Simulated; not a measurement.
# Mo2Hg6, a composed functional: a self-consistent calculation at fixed positions

Program: an electronic-structure code (development build), plane waves with its own PAW datasets. The cell is a known structure type with other elements put in, at an estimated volume. It was generated, and needn't be a real material.

## Input

Lengths are in Å, energies in eV and positions fractional. Keys for the starting density, mixing and convergence are left out.

```yaml
crystal:
  lattice:
    - [3.280709, 5.682349, 0.0]
    - [-3.280709, 5.682349, 0.0]
    - [0.0, 0.0, 5.231335]
  atoms:
    - { symbol: Mo, position: [0.3333, 0.3334, 0.25] }
    - { symbol: Mo, position: [0.6666, 0.6667, 0.75] }
    - { symbol: Hg, position: [0.833, 0.833, 0.25] }
    - { symbol: Hg, position: [0.167, 0.666, 0.75] }
    - { symbol: Hg, position: [0.334, 0.833, 0.25] }
    - { symbol: Hg, position: [0.167, 0.167, 0.75] }
    - { symbol: Hg, position: [0.833, 0.334, 0.25] }
    - { symbol: Hg, position: [0.666, 0.167, 0.75] }
kpoints:
  mp_grid: { grid: [3, 3, 4], shift: [0.0, 0.0, 0.0] }
magnetization:
  spin_polarized: false
scf:
  occupations: { method: fermi_dirac, width: 0.0181 }
  lower_state_search: "off"
hamiltonian:
  pseudopotentials: { kind: paw }
  xc: { exchange: r2scan, correlation: pbe }
basis:
  ecutwfc: 500
```

## Result

- Free energy: -92882.4895 eV per cell, -11610.3112 eV per atom (its zero depends on the PAW datasets)
- Energy extrapolated to zero smearing: -92882.4857 eV per cell
- Valence electrons: 148
- k-points at the start of the run: 12
- Spin: not polarised

Electrons near each atom are the smooth valence density's integral over a sphere (radii in Å: Mo 1.40, Hg 1.40). The spheres may overlap, only waves up to 11 Å⁻¹ are summed, and the values aren't ionic charges.

| Atom | Electrons |
|---|---|
| Mo 1 | 12.10 |
| Mo 2 | 12.10 |
| Hg 3 | 18.49 |
| Hg 4 | 18.49 |
| Hg 5 | 18.49 |
| Hg 6 | 18.49 |
| Hg 7 | 18.49 |
| Hg 8 | 18.49 |

Long-wave Fourier components of the smooth valence density, as its integral over the cell times exp(-iG·r), in electrons:

| h k l | d, Å | Re | Im |
|---|---|---|---|
| 0 1 0 | 5.682 | 5.43 | 0.00 |
| 1 0 0 | 5.682 | 5.43 | 0.00 |
| 1 1 0 | 5.682 | 5.44 | 0.00 |
| 0 1 1 | 3.849 | 9.41 | 0.01 |
| 0 1 -1 | 3.849 | -9.41 | -0.01 |
| 1 0 1 | 3.849 | 9.41 | -0.01 |
| 1 0 -1 | 3.849 | -9.41 | 0.01 |
| 1 1 1 | 3.849 | -9.41 | 0.00 |
| 1 1 -1 | 3.849 | 9.41 | 0.00 |
| 1 -1 0 | 3.281 | -10.3 | 0.01 |
| 1 2 0 | 3.281 | -10.3 | -0.01 |
| 2 1 0 | 3.281 | -10.3 | 0.01 |
| 0 2 0 | 2.841 | -43.0 | 0.00 |
| 2 0 0 | 2.841 | -43.0 | 0.00 |

This state isn't known to be the ground state.
